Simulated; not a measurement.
# Te2Na4O, a composed functional: a self-consistent calculation at fixed positions

Program: an electronic-structure code (development build), plane waves with its own PAW datasets. The cell is a known structure type with other elements put in, at an estimated volume. It was generated, and needn't be a real material.

## Input

Lengths are in Å, energies in eV and positions fractional. Keys for the starting density, mixing and convergence are left out.

```yaml
crystal:
  lattice:
    - [0.0, 4.560512, 0.0]
    - [4.560512, 0.0, 0.0]
    - [2.280256, 2.280256, -7.810499]
  atoms:
    - { symbol: Te, position: [0.357, 0.357, 0.286] }
    - { symbol: Te, position: [0.643, 0.643, 0.714] }
    - { symbol: Na, position: [0.155, 0.155, 0.69] }
    - { symbol: Na, position: [0.845, 0.845, 0.31] }
    - { symbol: Na, position: [0.5, 0.0, 0.0] }
    - { symbol: Na, position: [0.0, 0.5, 0.0] }
    - { symbol: O, position: [0.0, 0.0, 0.0] }
kpoints:
  mp_grid: { grid: [3, 3, 1], shift: [0, 0, 0] }
magnetization:
  spin_polarized: false
scf:
  occupations: { method: cold, width: 0.0166 }
hamiltonian:
  pseudopotentials: { kind: paw }
  xc: { preset: r2scan0, exx: 0.056 }
basis:
  ecutwfc: 500
```

## Result

The hybrid ran on the mesh above. Its free energy and density were then corrected to a 4×4×3 mesh, by adding the change that an r2SCAN run showed between the two meshes.

- Free energy: -20515.7716 eV per cell, -2930.8245 eV per atom (its zero depends on the PAW datasets)
- Valence electrons: 74
- k-points at the start of the run: 4
- Spin: not polarised

Electrons near each atom are the smooth valence density's integral over a sphere (radii in Å: Te 1.40, Na 1.40, O 0.95). The spheres may overlap, only waves up to 11 Å⁻¹ are summed, and the values aren't ionic charges.

| Atom | Electrons |
|---|---|
| Te 1 | 14.08 |
| Te 2 | 14.08 |
| Na 3 | 8.28 |
| Na 4 | 8.28 |
| Na 5 | 8.44 |
| Na 6 | 8.44 |
| O 7 | 5.55 |

Long-wave Fourier components of the smooth valence density, as its integral over the cell times exp(-iG·r), in electrons:

| h k l | d, Å | Re | Im |
|---|---|---|---|
| 0 0 1 | 7.811 | 10.0 | 0.00 |
| 0 1 0 | 4.378 | -1.21 | 0.00 |
| 0 1 1 | 4.378 | -1.21 | 0.00 |
| 1 0 0 | 4.378 | -1.21 | 0.00 |
| 1 0 1 | 4.378 | -1.21 | 0.00 |
| 0 0 2 | 3.905 | -11.2 | 0.00 |
| 0 1 2 | 3.431 | 10.3 | 0.00 |
| 0 1 -1 | 3.431 | 10.2 | 0.00 |
| 1 0 2 | 3.431 | 10.3 | 0.00 |
| 1 0 -1 | 3.431 | 10.2 | 0.00 |
| 1 1 1 | 3.225 | 24.7 | 0.00 |
| 1 -1 0 | 3.225 | 24.7 | 0.00 |
| 1 1 0 | 2.981 | -17.8 | 0.00 |
| 1 1 2 | 2.981 | -17.8 | 0.00 |

This state isn't known to be the ground state.
